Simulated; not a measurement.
# F4Br4Sn4, r2SCAN: a self-consistent calculation at fixed positions

Program: an electronic-structure code (development build), plane waves with its own PAW datasets. The cell is a known structure type with other elements put in, then strained and with its atoms displaced. It was generated, and needn't be a real material.

## Input

Lengths are in Å, energies in eV and positions fractional. Keys for the starting density, mixing and convergence are left out.

```yaml
crystal:
  lattice:
    - [6.414486, -0.116331, 0.023587]
    - [-0.08289, 4.614715, 0.13206]
    - [0.039027, 0.306658, 10.745265]
  atoms:
    - { symbol: F, position: [0.406791, 0.256899, 0.518298] }
    - { symbol: F, position: [0.077989, 0.760236, 0.018303] }
    - { symbol: F, position: [0.901974, 0.275544, 0.982386] }
    - { symbol: F, position: [0.607195, 0.739752, 0.479064] }
    - { symbol: Br, position: [0.39103, 0.246865, 0.856631] }
    - { symbol: Br, position: [0.099229, 0.767964, 0.363912] }
    - { symbol: Br, position: [0.907061, 0.236032, 0.638083] }
    - { symbol: Br, position: [0.602148, 0.753532, 0.139081] }
    - { symbol: Sn, position: [0.211992, 0.220035, 0.086651] }
    - { symbol: Sn, position: [0.28808, 0.745541, 0.579129] }
    - { symbol: Sn, position: [0.703372, 0.238927, 0.412138] }
    - { symbol: Sn, position: [0.79544, 0.752452, 0.913693] }
kpoints:
  mp_grid: { grid: [3, 4, 2], shift: [0.5, 0.5, 0.0] }
magnetization:
  spin_polarized: false
scf:
  occupations: { method: gaussian, width: 0.1302 }
  lower_state_search: "off"
hamiltonian:
  pseudopotentials: { kind: paw }
  xc: r2scan
basis:
  ecutwfc: 500
```

## Result

- Free energy: -38572.5664 eV per cell, -3214.3805 eV per atom (its zero depends on the PAW datasets)
- Energy extrapolated to zero smearing: -38572.5664 eV per cell
- Valence electrons: 112
- k-points at the start of the run: 12
- Spin: not polarised

Electrons near each atom are the smooth valence density's integral over a sphere (radii in Å: F 0.96, Br 1.40, Sn 1.40). The spheres may overlap, only waves up to 11 Å⁻¹ are summed, and the values aren't ionic charges.

| Atom | Electrons |
|---|---|
| F 1 | 6.71 |
| F 2 | 6.72 |
| F 3 | 6.70 |
| F 4 | 6.70 |
| Br 5 | 6.07 |
| Br 6 | 6.10 |
| Br 7 | 6.07 |
| Br 8 | 6.08 |
| Sn 9 | 11.87 |
| Sn 10 | 11.90 |
| Sn 11 | 11.89 |
| Sn 12 | 11.93 |

Long-wave Fourier components of the smooth valence density, as its integral over the cell times exp(-iG·r), in electrons:

| h k l | d, Å | Re | Im |
|---|---|---|---|
| 0 0 1 | 10.732 | -0.48 | -0.59 |
| 1 0 0 | 6.411 | 0.86 | 0.53 |
| 1 0 1 | 5.525 | 20.8 | 1.52 |
| 1 0 -1 | 5.482 | 20.1 | -0.14 |
| 0 0 2 | 5.366 | 43.1 | 0.70 |
| 0 1 0 | 4.607 | 2.43 | 0.25 |
| 0 1 1 | 4.324 | -2.72 | -1.64 |
| 0 1 -1 | 4.148 | 4.86 | 1.57 |
| 1 0 2 | 4.133 | -25.9 | -0.17 |
| 1 0 -2 | 4.097 | 27.3 | 0.54 |
| 1 -1 0 | 3.807 | 2.06 | -3.06 |
| 1 1 0 | 3.678 | -0.17 | -0.11 |
| 1 -1 -1 | 3.637 | 23.3 | -2.87 |
| 0 1 2 | 3.599 | -0.82 | 0.43 |

This state isn't known to be the ground state.
